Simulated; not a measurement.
# Cl6SbRb2, PBE: a self-consistent calculation at fixed positions

Program: an electronic-structure code (development build), plane waves with its own PAW datasets. The cell is a crystal's, with a point defect. It was generated, and needn't be a real material.

## Input

Lengths are in Å, energies in eV and positions fractional. Keys for the starting density, mixing and convergence are left out.

```yaml
crystal:
  lattice:
    - [-0.01356, 5.53752, 5.476842]
    - [5.122199, 0.301811, 5.161471]
    - [5.16742, 5.267369, 0.25659]
  atoms:
    - { symbol: Cl, position: [0.990413, 0.998955, 0.012745] }
    - { symbol: Sb, position: [0.766964, 0.237266, 0.232652] }
    - { symbol: Cl, position: [0.239294, 0.755705, 0.249933] }
    - { symbol: Cl, position: [0.234416, 0.772184, 0.755298] }
    - { symbol: Cl, position: [0.765058, 0.237835, 0.7522] }
    - { symbol: Cl, position: [0.238031, 0.231536, 0.765019] }
    - { symbol: Cl, position: [0.758556, 0.748455, 0.245101] }
    - { symbol: Rb, position: [0.251422, 0.233449, 0.257452] }
    - { symbol: Rb, position: [0.753284, 0.752044, 0.738602] }
kpoints:
  mp_grid: { grid: [3, 3, 3], shift: [0.0, 0.5, 0.0] }
magnetization:
  spin_polarized: false
scf:
  occupations: { method: fermi_dirac }
  lower_state_search: "off"
hamiltonian:
  pseudopotentials: { kind: paw }
  xc: pbe
basis:
  ecutwfc: 420
```

## Result

- Free energy: -19499.9841 eV per cell, -2166.6649 eV per atom (its zero depends on the PAW datasets)
- Energy extrapolated to zero smearing: -19499.8678 eV per cell
- Valence electrons: 75
- k-points at the start of the run: 14
- Spin: not polarised

Electrons near each atom are the smooth valence density's integral over a sphere (radii in Å: Cl 1.28, Sb 1.40, Rb 1.40). The spheres may overlap, only waves up to 11 Å⁻¹ are summed, and the values aren't ionic charges.

| Atom | Electrons |
|---|---|
| Cl 1 | 6.14 |
| Sb 2 | 12.90 |
| Cl 3 | 6.08 |
| Cl 4 | 6.16 |
| Cl 5 | 6.08 |
| Cl 6 | 6.08 |
| Cl 7 | 6.08 |
| Rb 8 | 7.43 |
| Rb 9 | 7.44 |

Long-wave Fourier components of the smooth valence density, as its integral over the cell times exp(-iG·r), in electrons:

| h k l | d, Å | Re | Im |
|---|---|---|---|
| 1 0 0 | 6.224 | 9.55 | 6.91 |
| 1 1 1 | 6.202 | 8.23 | -6.63 |
| 0 0 1 | 5.812 | 7.13 | -6.90 |
| 0 1 0 | 5.744 | 9.48 | -6.36 |
| 1 0 1 | 5.228 | 9.93 | 0.31 |
| 1 1 0 | 5.167 | 10.0 | -1.34 |
| 0 1 1 | 5.151 | -2.73 | -2.00 |
| 2 1 1 | 3.894 | 12.0 | 0.01 |
| 1 1 2 | 3.682 | -0.07 | -1.20 |
| 1 0 -1 | 3.670 | 0.09 | 1.54 |
| 1 -1 0 | 3.656 | 0.10 | 0.35 |
| 1 2 1 | 3.627 | 0.08 | -0.62 |
| 0 1 -1 | 3.489 | 11.0 | -1.07 |
| 2 1 2 | 3.247 | 3.59 | -5.61 |

This state isn't known to be the ground state.
